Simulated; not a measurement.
# P4K4Pd2, r2SCAN0: a self-consistent calculation at fixed positions

Program: an electronic-structure code (development build), plane waves with its own PAW datasets. The cell matches entry 7221367 of the Crystallography Open Database, at 1.047 times its volume per atom.

## Input

Lengths are in Å, energies in eV and positions fractional. Keys for the starting density, mixing and convergence are left out.

```yaml
crystal:
  lattice:
    - [6.45342, 0.0, 0.0]
    - [3.22671, -7.056619, 0.0]
    - [0.0, 0.0, -5.991373]
  atoms:
    - { symbol: P, position: [0.2822, 0.7764, 0.75] }
    - { symbol: P, position: [0.7178, 0.2236, 0.25] }
    - { symbol: P, position: [0.0586, 0.2236, 0.25] }
    - { symbol: P, position: [0.9414, 0.7764, 0.75] }
    - { symbol: K, position: [0.4194, 0.1612, 0.75] }
    - { symbol: K, position: [0.5806, 0.8388, 0.25] }
    - { symbol: Pd, position: [0.0, 0.0, 0.0] }
    - { symbol: Pd, position: [0.0, 0.0, 0.5] }
    - { symbol: K, position: [0.7118, 0.5764, 0.75] }
    - { symbol: K, position: [0.2882, 0.4236, 0.25] }
kpoints:
  mp_grid: { grid: [2, 2, 2], shift: [0, 0, 0] }
magnetization:
  spin_polarized: false
scf:
  occupations: { method: fermi_dirac }
hamiltonian:
  pseudopotentials: { kind: paw }
  xc: r2scan0
basis:
  ecutwfc: 500
```

## Result

The hybrid ran on the mesh above. Its free energy and density were then corrected to a 3×3×3 mesh, by adding the change that an r2SCAN run showed between the two meshes.

- Free energy: -23177.5307 eV per cell, -2317.7531 eV per atom (its zero depends on the PAW datasets)
- Valence electrons: 92
- k-points at the start of the run: 6
- Spin: not polarised

Electrons near each atom are the smooth valence density's integral over a sphere (radii in Å: P 1.39, K 1.40, Pd 1.40). The spheres may overlap, only waves up to 11 Å⁻¹ are summed, and the values aren't ionic charges.

| Atom | Electrons |
|---|---|
| P 1 | 4.71 |
| P 2 | 4.71 |
| P 3 | 4.71 |
| P 4 | 4.71 |
| K 5 | 7.81 |
| K 6 | 7.81 |
| Pd 7 | 17.47 |
| Pd 8 | 17.47 |
| K 9 | 8.03 |
| K 10 | 8.03 |

Long-wave Fourier components of the smooth valence density, as its integral over the cell times exp(-iG·r), in electrons:

| h k l | d, Å | Re | Im |
|---|---|---|---|
| 0 1 0 | 7.057 | 30.5 | 0.00 |
| 1 0 0 | 5.869 | 21.4 | 0.00 |
| 1 1 0 | 5.869 | 21.4 | 0.00 |
| 0 1 1 | 4.567 | -7.92 | 0.00 |
| 0 1 -1 | 4.567 | 7.92 | 0.00 |
| 1 0 1 | 4.193 | -2.60 | 0.00 |
| 1 0 -1 | 4.193 | 2.60 | 0.00 |
| 1 1 1 | 4.193 | 2.60 | 0.00 |
| 1 1 -1 | 4.193 | -2.60 | 0.00 |
| 1 2 0 | 3.801 | 31.8 | 0.00 |
| 1 -1 0 | 3.801 | 31.8 | 0.00 |
| 0 2 0 | 3.528 | 18.6 | 0.00 |
| 2 1 0 | 3.227 | 40.8 | 0.00 |
| 1 2 1 | 3.210 | -21.8 | 0.00 |

This state isn't known to be the ground state.
